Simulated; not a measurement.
# La4F4O4, PBE: a self-consistent calculation at fixed positions

Program: an electronic-structure code (development build), plane waves with its own PAW datasets. The cell is strained, with displaced atoms. It was generated, and needn't be a real material.

## Input

Lengths are in Å, energies in eV and positions fractional. Keys for the starting density, mixing and convergence are left out.

```yaml
crystal:
  lattice:
    - [5.980832, 3.434681, -0.004733]
    - [-1.97449, 3.401563, 0.011348]
    - [1.98024, 1.158965, 6.536092]
  atoms:
    - { symbol: La, position: [0.254348, 0.486711, 0.736546] }
    - { symbol: La, position: [0.771141, 0.982793, 0.721012] }
    - { symbol: La, position: [0.244609, 0.999561, 0.282491] }
    - { symbol: La, position: [0.754838, 0.523845, 0.271394] }
    - { symbol: F, position: [0.138938, 0.479957, 0.09591] }
    - { symbol: F, position: [0.641214, 0.982072, 0.097363] }
    - { symbol: F, position: [0.357202, 0.978575, 0.885231] }
    - { symbol: F, position: [0.86116, 0.52624, 0.897856] }
    - { symbol: O, position: [0.372803, 0.522388, 0.371139] }
    - { symbol: O, position: [0.881791, 0.983661, 0.362319] }
    - { symbol: O, position: [0.137913, 0.009743, 0.626634] }
    - { symbol: O, position: [0.64006, 0.498981, 0.6213] }
kpoints:
  mp_grid: { grid: [3, 5, 3], shift: [0.0, 0.5, 0.5] }
magnetization:
  spin_polarized: false
scf:
  occupations: { method: fermi_dirac, width: 0.1126 }
  lower_state_search: "off"
hamiltonian:
  pseudopotentials: { kind: paw }
  xc: pbe
basis:
  ecutwfc: 420
```

## Result

- Free energy: -30527.4311 eV per cell, -2543.9526 eV per atom (its zero depends on the PAW datasets)
- Energy extrapolated to zero smearing: -30527.4311 eV per cell
- Valence electrons: 96
- k-points at the start of the run: 23
- Spin: not polarised

Electrons near each atom are the smooth valence density's integral over a sphere (radii in Å: La 1.40, F 0.96, O 0.95). The spheres may overlap, only waves up to 11 Å⁻¹ are summed, and the values aren't ionic charges.

| Atom | Electrons |
|---|---|
| La 1 | 8.35 |
| La 2 | 8.35 |
| La 3 | 8.40 |
| La 4 | 8.40 |
| F 5 | 6.76 |
| F 6 | 6.74 |
| F 7 | 6.75 |
| F 8 | 6.76 |
| O 9 | 5.73 |
| O 10 | 5.77 |
| O 11 | 5.77 |
| O 12 | 5.73 |

Long-wave Fourier components of the smooth valence density, as its integral over the cell times exp(-iG·r), in electrons:

| h k l | d, Å | Re | Im |
|---|---|---|---|
| 0 0 1 | 6.538 | 0.27 | 0.38 |
| 1 0 0 | 6.509 | 1.89 | -0.31 |
| 1 0 1 | 5.638 | 0.95 | 0.10 |
| 1 0 -1 | 3.999 | -0.43 | 0.31 |
| 0 1 0 | 3.933 | 0.10 | 3.72 |
| 1 0 2 | 3.408 | 1.46 | 0.54 |
| 2 0 1 | 3.396 | -0.72 | -1.98 |
| 0 1 1 | 3.379 | -0.17 | 0.73 |
| 1 -1 0 | 3.376 | 2.41 | 0.17 |
| 0 1 -1 | 3.362 | -1.38 | 0.39 |
| 1 1 0 | 3.357 | -3.36 | -1.72 |
| 0 0 2 | 3.269 | -12.4 | 1.00 |
| 2 0 0 | 3.255 | -24.4 | 1.55 |
| 1 -1 1 | 3.226 | -16.8 | 1.36 |

This state isn't known to be the ground state.
